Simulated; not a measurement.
# Li4Bi4S8, a composed functional: a self-consistent calculation at fixed positions

Program: an electronic-structure code (development build), plane waves with its own PAW datasets. The cell is a known structure type with other elements put in, at an estimated volume. It was generated, and needn't be a real material.

## Input

Lengths are in Å, energies in eV and positions fractional. Keys for the starting density, mixing and convergence are left out.

```yaml
crystal:
  lattice:
    - [6.87819, 0.0, 0.0]
    - [0.0, 8.305738, 0.0]
    - [0.0, 0.0, 6.581707]
  atoms:
    - { symbol: Li, position: [0.4178, 0.1445, 0.1255] }
    - { symbol: Li, position: [0.5822, 0.8555, 0.6255] }
    - { symbol: Li, position: [0.0822, 0.6445, 0.6255] }
    - { symbol: Li, position: [0.9178, 0.3555, 0.1255] }
    - { symbol: Bi, position: [0.0736, 0.1271, 0.6135] }
    - { symbol: Bi, position: [0.9264, 0.8729, 0.1135] }
    - { symbol: Bi, position: [0.4264, 0.6271, 0.1135] }
    - { symbol: Bi, position: [0.5736, 0.3729, 0.6135] }
    - { symbol: S, position: [0.0951, 0.6351, 0.0065] }
    - { symbol: S, position: [0.9049, 0.3649, 0.5065] }
    - { symbol: S, position: [0.4049, 0.1351, 0.5065] }
    - { symbol: S, position: [0.5951, 0.8649, 0.0065] }
    - { symbol: S, position: [0.0659, 0.1153, 0.9879] }
    - { symbol: S, position: [0.9341, 0.8847, 0.4879] }
    - { symbol: S, position: [0.4341, 0.6153, 0.4879] }
    - { symbol: S, position: [0.5659, 0.3847, 0.9879] }
kpoints:
  mp_grid: { grid: [3, 2, 3], shift: [0.0, 0.0, 0.0] }
magnetization:
  spin_polarized: false
scf:
  occupations: { method: fermi_dirac }
  lower_state_search: "off"
hamiltonian:
  pseudopotentials: { kind: paw }
  xc: { exchange: { pbe: 0.69, rpbe: 0.31 }, correlation: lyp }
basis:
  ecutwfc: 420
```

## Result

- Free energy: -57598.2185 eV per cell, -3599.8887 eV per atom (its zero depends on the PAW datasets)
- Energy extrapolated to zero smearing: -57598.2173 eV per cell
- Valence electrons: 120
- k-points at the start of the run: 8
- Spin: not polarised

Electrons near each atom are the smooth valence density's integral over a sphere (radii in Å: Li 1.40, Bi 1.40, S 1.32). The spheres may overlap, only waves up to 11 Å⁻¹ are summed, and the values aren't ionic charges.

| Atom | Electrons |
|---|---|
| Li 1 | 2.65 |
| Li 2 | 2.65 |
| Li 3 | 2.65 |
| Li 4 | 2.65 |
| Bi 5 | 13.13 |
| Bi 6 | 13.13 |
| Bi 7 | 13.13 |
| Bi 8 | 13.13 |
| S 9 | 5.58 |
| S 10 | 5.58 |
| S 11 | 5.58 |
| S 12 | 5.58 |
| S 13 | 5.57 |
| S 14 | 5.57 |
| S 15 | 5.57 |
| S 16 | 5.57 |

Long-wave Fourier components of the smooth valence density, as the integral over the cell of the density times exp(-iG·r), in electrons:

| h k l | d, Å | Re | Im |
|---|---|---|---|
| 1 1 0 | 5.298 | 26.8 | 0.00 |
| 1 -1 0 | 5.298 | 26.8 | 0.00 |
| 0 1 1 | 5.158 | 17.9 | 21.5 |
| 0 1 -1 | 5.158 | -17.9 | 21.5 |
| 0 2 0 | 4.153 | -3.30 | 0.00 |
| 1 1 1 | 4.127 | 7.09 | 8.93 |
| 1 1 -1 | 4.127 | -7.09 | 8.93 |
| 1 -1 1 | 4.127 | 7.09 | 8.93 |
| 1 -1 -1 | 4.127 | -7.09 | 8.93 |
| 1 2 0 | 3.555 | -33.6 | 0.00 |
| 1 -2 0 | 3.555 | 33.6 | 0.00 |
| 2 0 0 | 3.439 | 39.5 | 0.00 |
| 0 0 2 | 3.291 | 29.9 | -40.9 |
| 2 1 0 | 3.178 | -11.3 | 0.00 |

This state isn't known to be the ground state.
